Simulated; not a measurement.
# Si2LaIr2, LDA: a self-consistent calculation at fixed positions

Program: an electronic-structure code (development build), plane waves with its own PAW datasets. The cell is a known structure type with other elements put in, then strained and with its atoms displaced. It was generated, and needn't be a real material.

## Input

Lengths are in Å, energies in eV and positions fractional. Keys for the starting density, mixing and convergence are left out.

```yaml
crystal:
  lattice:
    - [-0.005941, 4.38008, 0.003118]
    - [4.381583, -0.005941, 0.000295]
    - [2.187479, 2.183446, -5.070231]
  atoms:
    - { symbol: Si, position: [0.383306, 0.373069, 0.244891] }
    - { symbol: Si, position: [0.630333, 0.591366, 0.759951] }
    - { symbol: La, position: [0.967002, 0.991667, 0.006849] }
    - { symbol: Ir, position: [0.764919, 0.253681, 0.541276] }
    - { symbol: Ir, position: [0.223328, 0.75255, 0.524997] }
kpoints:
  mp_grid: { grid: [5, 5, 4], shift: [0.5, 0.0, 0.0] }
magnetization:
  spin_polarized: false
scf:
  occupations: { method: fermi_dirac, width: 0.0306 }
  lower_state_search: "off"
hamiltonian:
  pseudopotentials: { kind: paw }
  xc: lda
basis:
  ecutwfc: 420
```

## Result

- Free energy: -30623.8171 eV per cell, -6124.7634 eV per atom (its zero depends on the PAW datasets)
- Energy extrapolated to zero smearing: -30623.8111 eV per cell
- Valence electrons: 53
- k-points at the start of the run: 51
- Spin: not polarised

Electrons near each atom are the smooth valence density's integral over a sphere (radii in Å: Si 1.40, La 1.40, Ir 1.40). The spheres may overlap, only waves up to 11 Å⁻¹ are summed, and the values aren't ionic charges.

| Atom | Electrons |
|---|---|
| Si 1 | 3.42 |
| Si 2 | 3.85 |
| La 3 | 8.20 |
| Ir 4 | 16.02 |
| Ir 5 | 15.95 |

Long-wave Fourier components of the smooth valence density, as its integral over the cell times exp(-iG·r), in electrons:

| h k l | d, Å | Re | Im |
|---|---|---|---|
| 0 0 1 | 5.072 | -19.6 | 5.48 |
| 1 0 0 | 4.023 | 6.35 | 1.50 |
| 0 1 0 | 4.023 | 2.88 | -0.03 |
| 0 1 1 | 4.022 | 4.76 | -0.51 |
| 1 0 1 | 4.019 | -1.45 | 1.95 |
| 1 -1 0 | 3.102 | -14.0 | -0.93 |
| 1 1 1 | 3.094 | -13.4 | 4.92 |
| 1 0 -1 | 2.678 | 2.71 | 0.42 |
| 0 1 -1 | 2.677 | 3.18 | 0.27 |
| 0 1 2 | 2.677 | 2.48 | 0.80 |
| 1 0 2 | 2.675 | 7.84 | -1.18 |
| 1 -1 -1 | 2.647 | 19.6 | 5.19 |
| 1 -1 1 | 2.645 | 20.1 | -2.23 |
| 1 1 0 | 2.642 | 20.3 | 1.06 |

This state isn't known to be the ground state.
